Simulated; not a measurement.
# Zn4Th, PBE: a self-consistent calculation at fixed positions

Program: an electronic-structure code (development build), plane waves with its own PAW datasets. The cell is strained, with displaced atoms. It was generated, and needn't be a real material.

## Input

Lengths are in Å, energies in eV and positions fractional. Keys for the starting density, mixing and convergence are left out.

```yaml
crystal:
  lattice:
    - [-0.007733, 4.28762, -0.005219]
    - [4.279993, -0.007733, -0.002643]
    - [2.139334, 2.146269, -5.190556]
  atoms:
    - { symbol: Zn, position: [0.715065, 0.234421, 0.518992] }
    - { symbol: Zn, position: [0.225828, 0.751904, 0.483407] }
    - { symbol: Zn, position: [0.41756, 0.390601, 0.196676] }
    - { symbol: Zn, position: [0.600812, 0.609084, 0.783908] }
    - { symbol: Th, position: [0.012526, 0.973424, 0.011236] }
kpoints:
  mp_grid: { grid: [5, 5, 4], shift: [0.5, 0.0, 0.5] }
magnetization:
  spin_polarized: false
scf:
  occupations: { method: fermi_dirac }
  lower_state_search: "off"
hamiltonian:
  pseudopotentials: { kind: paw }
  xc: pbe
basis:
  ecutwfc: 420
```

## Result

- Free energy: -26510.7634 eV per cell, -5302.1527 eV per atom (its zero depends on the PAW datasets)
- Energy extrapolated to zero smearing: -26510.7160 eV per cell
- Valence electrons: 60
- k-points at the start of the run: 50
- Spin: not polarised

Electrons near each atom are the smooth valence density's integral over a sphere (radii in Å: Zn 1.40, Th 1.40). The spheres may overlap, only waves up to 11 Å⁻¹ are summed, and the values aren't ionic charges.

| Atom | Electrons |
|---|---|
| Zn 1 | 11.32 |
| Zn 2 | 11.33 |
| Zn 3 | 11.66 |
| Zn 4 | 11.68 |
| Th 5 | 8.44 |

Long-wave Fourier components of the smooth valence density, as the integral over the cell of the density times exp(-iG·r), in electrons:

| h k l | d, Å | Re | Im |
|---|---|---|---|
| 0 0 1 | 5.187 | -7.24 | -0.07 |
| 1 0 1 | 3.966 | -10.1 | -1.23 |
| 1 0 0 | 3.959 | -10.9 | 0.33 |
| 0 1 1 | 3.958 | -8.77 | -0.36 |
| 0 1 0 | 3.955 | -8.02 | 1.04 |
| 1 -1 0 | 3.035 | 3.65 | -4.35 |
| 1 1 1 | 3.024 | 4.10 | -3.60 |
| 1 0 2 | 2.695 | 12.6 | 0.30 |
| 0 1 2 | 2.691 | 5.41 | 0.63 |
| 1 0 -1 | 2.688 | 9.80 | -0.13 |
| 0 1 -1 | 2.688 | 6.50 | 0.18 |
| 1 -1 1 | 2.620 | 20.3 | 1.26 |
| 1 -1 -1 | 2.618 | 23.7 | 1.17 |
| 1 1 2 | 2.615 | 21.4 | 3.37 |

This state isn't known to be the ground state.
